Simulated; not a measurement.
# Sb3SnBr8, PBE: a self-consistent calculation at fixed positions

Program: an electronic-structure code (development build), plane waves with its own PAW datasets. The cell is a crystal's, with a point defect. It was generated, and needn't be a real material.

## Input

Lengths are in Å, energies in eV and positions fractional. Keys for the starting density, mixing and convergence are left out.

```yaml
crystal:
  lattice:
    - [4.69882, 0.187024, 0.042929]
    - [0.550693, 13.703386, -0.197058]
    - [0.059188, -0.09227, 6.29323]
  atoms:
    - { symbol: Sb, position: [0.032605, 0.129003, 0.269052] }
    - { symbol: Sb, position: [0.949539, 0.874845, 0.76268] }
    - { symbol: Sn, position: [0.56068, 0.37936, 0.767124] }
    - { symbol: Sb, position: [0.455828, 0.632206, 0.244799] }
    - { symbol: Br, position: [0.415575, 0.261877, 0.253931] }
    - { symbol: Br, position: [0.576434, 0.748569, 0.749609] }
    - { symbol: Br, position: [0.902094, 0.253051, 0.750072] }
    - { symbol: Br, position: [0.131725, 0.75645, 0.27524] }
    - { symbol: Br, position: [0.762686, 0.496174, 0.255258] }
    - { symbol: Br, position: [0.165695, 0.499819, 0.734264] }
    - { symbol: Br, position: [0.31718, 0.004904, 0.776642] }
    - { symbol: Br, position: [0.697485, 0.000832, 0.258042] }
kpoints:
  mp_grid: { grid: [4, 2, 3], shift: [0.0, 0.5, 0.0] }
magnetization:
  spin_polarized: false
scf:
  occupations: { method: methfessel_paxton, width: 0.0733 }
  lower_state_search: "off"
hamiltonian:
  pseudopotentials: { kind: paw }
  xc: pbe
basis:
  ecutwfc: 420
```

## Result

- Free energy: -47740.1592 eV per cell, -3978.3466 eV per atom (its zero depends on the PAW datasets)
- Energy extrapolated to zero smearing: -47740.1587 eV per cell
- Valence electrons: 115
- k-points at the start of the run: 12
- Spin: not polarised

Electrons near each atom are the smooth valence density's integral over a sphere (radii in Å: Sb 1.40, Sn 1.40, Br 1.40). The spheres may overlap, only waves up to 11 Å⁻¹ are summed, and the values aren't ionic charges.

| Atom | Electrons |
|---|---|
| Sb 1 | 12.90 |
| Sb 2 | 12.90 |
| Sn 3 | 12.32 |
| Sb 4 | 13.37 |
| Br 5 | 6.06 |
| Br 6 | 6.08 |
| Br 7 | 6.24 |
| Br 8 | 6.30 |
| Br 9 | 6.24 |
| Br 10 | 6.16 |
| Br 11 | 6.05 |
| Br 12 | 6.09 |

Long-wave Fourier components of the smooth valence density, as its integral over the cell times exp(-iG·r), in electrons:

| h k l | d, Å | Re | Im |
|---|---|---|---|
| 0 1 0 | 13.666 | 0.26 | 0.78 |
| 0 2 0 | 6.833 | -1.10 | 0.44 |
| 0 0 1 | 6.290 | 0.08 | -0.92 |
| 0 1 -1 | 5.781 | 0.65 | 0.15 |
| 0 1 1 | 5.650 | -1.03 | 0.80 |
| 0 2 -1 | 4.699 | 44.6 | 0.87 |
| 1 0 0 | 4.687 | -0.72 | 1.88 |
| 0 2 1 | 4.560 | -42.2 | 4.93 |
| 0 3 0 | 4.555 | 0.04 | -1.48 |
| 1 1 0 | 4.547 | 26.4 | -2.90 |
| 1 -1 0 | 4.328 | 21.2 | 2.21 |
| 1 2 0 | 4.018 | -11.6 | 2.91 |
| 1 0 1 | 3.795 | -8.48 | 3.57 |
| 0 3 -1 | 3.744 | 2.70 | 3.12 |

This state isn't known to be the ground state.
